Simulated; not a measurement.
# B3BiI6, PBE: a self-consistent calculation at fixed positions

Program: an electronic-structure code (development build), plane waves with its own PAW datasets. The cell is a known structure type with other elements put in, then strained and with its atoms displaced. It was generated, and needn't be a real material.

## Input

Lengths are in Å, energies in eV and positions fractional. Keys for the starting density, mixing and convergence are left out.

```yaml
crystal:
  lattice:
    - [5.366526, 3.709062, 0.03491]
    - [5.413969, -3.776677, 0.020787]
    - [2.605648, -0.034379, -9.402478]
  atoms:
    - { symbol: B, position: [0.710598, 0.273446, 0.496275] }
    - { symbol: B, position: [0.336517, 0.184421, 0.307205] }
    - { symbol: B, position: [0.824804, 0.719228, 0.677592] }
    - { symbol: Bi, position: [0.963318, 0.012621, 0.035457] }
    - { symbol: I, position: [0.408268, 0.325296, 0.422112] }
    - { symbol: I, position: [0.643969, 0.636057, 0.549183] }
    - { symbol: I, position: [0.53194, 0.044272, 0.126107] }
    - { symbol: I, position: [0.898207, 0.497216, 0.882119] }
    - { symbol: I, position: [0.747879, 0.018435, 0.664787] }
    - { symbol: I, position: [0.986942, 0.194868, 0.323356] }
kpoints:
  mp_grid: { grid: [3, 3, 2], shift: [0.5, 0.0, 0.0] }
magnetization:
  spin_polarized: false
scf:
  occupations: { method: fermi_dirac }
  lower_state_search: "off"
hamiltonian:
  pseudopotentials: { kind: paw }
  xc: pbe
basis:
  ecutwfc: 420
```

## Result

- Free energy: -57929.1457 eV per cell, -5792.9146 eV per atom (its zero depends on the PAW datasets)
- Energy extrapolated to zero smearing: -57929.0020 eV per cell
- Valence electrons: 126
- k-points at the start of the run: 10
- Spin: not polarised

Electrons near each atom are the smooth valence density's integral over a sphere (radii in Å: B 1.15, Bi 1.40, I 1.40). The spheres may overlap, only waves up to 11 Å⁻¹ are summed, and the values aren't ionic charges.

| Atom | Electrons |
|---|---|
| B 1 | 3.06 |
| B 2 | 3.29 |
| B 3 | 3.20 |
| Bi 4 | 12.83 |
| I 5 | 15.54 |
| I 6 | 15.17 |
| I 7 | 15.19 |
| I 8 | 15.10 |
| I 9 | 15.55 |
| I 10 | 15.20 |

Long-wave Fourier components of the smooth valence density, as its integral over the cell times exp(-iG·r), in electrons:

| h k l | d, Å | Re | Im |
|---|---|---|---|
| 0 0 1 | 9.416 | -12.8 | -7.00 |
| 0 1 0 | 6.108 | 15.2 | -24.9 |
| 1 0 0 | 6.044 | 2.06 | 36.3 |
| 0 1 1 | 5.537 | -10.5 | -9.49 |
| 1 0 1 | 5.471 | -1.69 | 4.15 |
| 1 1 0 | 5.202 | -10.8 | 2.16 |
| 1 1 1 | 5.161 | -7.62 | -6.39 |
| 0 1 -1 | 4.792 | 40.4 | 20.0 |
| 1 0 -1 | 4.773 | 45.6 | -9.68 |
| 0 0 2 | 4.708 | 14.2 | -2.74 |
| 1 1 -1 | 4.119 | -3.18 | 3.51 |
| 1 1 2 | 4.060 | 23.3 | -1.45 |
| 0 1 2 | 4.049 | 10.9 | -28.5 |
| 1 0 2 | 4.016 | 9.98 | 24.6 |

This state isn't known to be the ground state.
